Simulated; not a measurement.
# BiNTe2, r2SCAN: a self-consistent calculation at fixed positions

Program: an electronic-structure code (development build), plane waves with its own PAW datasets. The cell is a known structure type with other elements put in, at an estimated volume. It was generated, and needn't be a real material.

## Input

Lengths are in Å, energies in eV and positions fractional. Keys for the starting density, mixing and convergence are left out.

```yaml
crystal:
  lattice:
    - [4.143434, 0.0, 0.0]
    - [-2.071717, 3.588322, 0.0]
    - [-2.071717, 1.196104, 6.733081]
  atoms:
    - { symbol: Bi, position: [0.5, 0.5, 0.5] }
    - { symbol: "N", position: [0.0, 0.0, 0.0] }
    - { symbol: Te, position: [0.25, 0.75, 0.75] }
    - { symbol: Te, position: [0.75, 0.25, 0.25] }
kpoints:
  mp_grid: { grid: [5, 5, 3], shift: [0.0, 0.0, 0.0] }
magnetization:
  spin_polarized: false
scf:
  occupations: { method: fermi_dirac, width: 0.0914 }
  lower_state_search: "off"
hamiltonian:
  pseudopotentials: { kind: paw }
  xc: r2scan
basis:
  ecutwfc: 500
```

## Result

- Free energy: -26780.4292 eV per cell, -6695.1073 eV per atom (its zero depends on the PAW datasets)
- Energy extrapolated to zero smearing: -26780.3898 eV per cell
- Valence electrons: 52
- k-points at the start of the run: 24
- Spin: not polarised

Electrons near each atom are the smooth valence density's integral over a sphere (radii in Å: Bi 1.40, N 1.02, Te 1.40). The spheres may overlap, only waves up to 11 Å⁻¹ are summed, and the values aren't ionic charges.

| Atom | Electrons |
|---|---|
| Bi 1 | 12.93 |
| N 2 | 4.22 |
| Te 3 | 14.02 |
| Te 4 | 14.02 |

Long-wave Fourier components of the smooth valence density, as its integral over the cell times exp(-iG·r), in electrons:

| h k l | d, Å | Re | Im |
|---|---|---|---|
| 0 0 1 | 6.733 | -8.15 | 0.00 |
| 0 1 0 | 3.533 | -5.44 | 0.00 |
| 1 -1 -1 | 3.533 | -5.44 | 0.00 |
| 1 0 0 | 3.533 | -5.44 | 0.00 |
| 0 1 1 | 3.381 | -8.11 | 0.00 |
| 1 -1 0 | 3.381 | -8.10 | 0.00 |
| 1 0 -1 | 3.381 | -8.11 | 0.00 |
| 0 0 2 | 3.366 | -8.05 | 0.00 |
| 0 1 -1 | 2.925 | 29.2 | 0.00 |
| 1 0 1 | 2.925 | 29.2 | 0.00 |
| 1 -1 -2 | 2.925 | 29.2 | 0.00 |
| 0 1 2 | 2.683 | -3.92 | 0.00 |
| 1 0 -2 | 2.683 | -3.92 | 0.00 |
| 1 -1 1 | 2.683 | -3.93 | 0.00 |

This state isn't known to be the ground state.
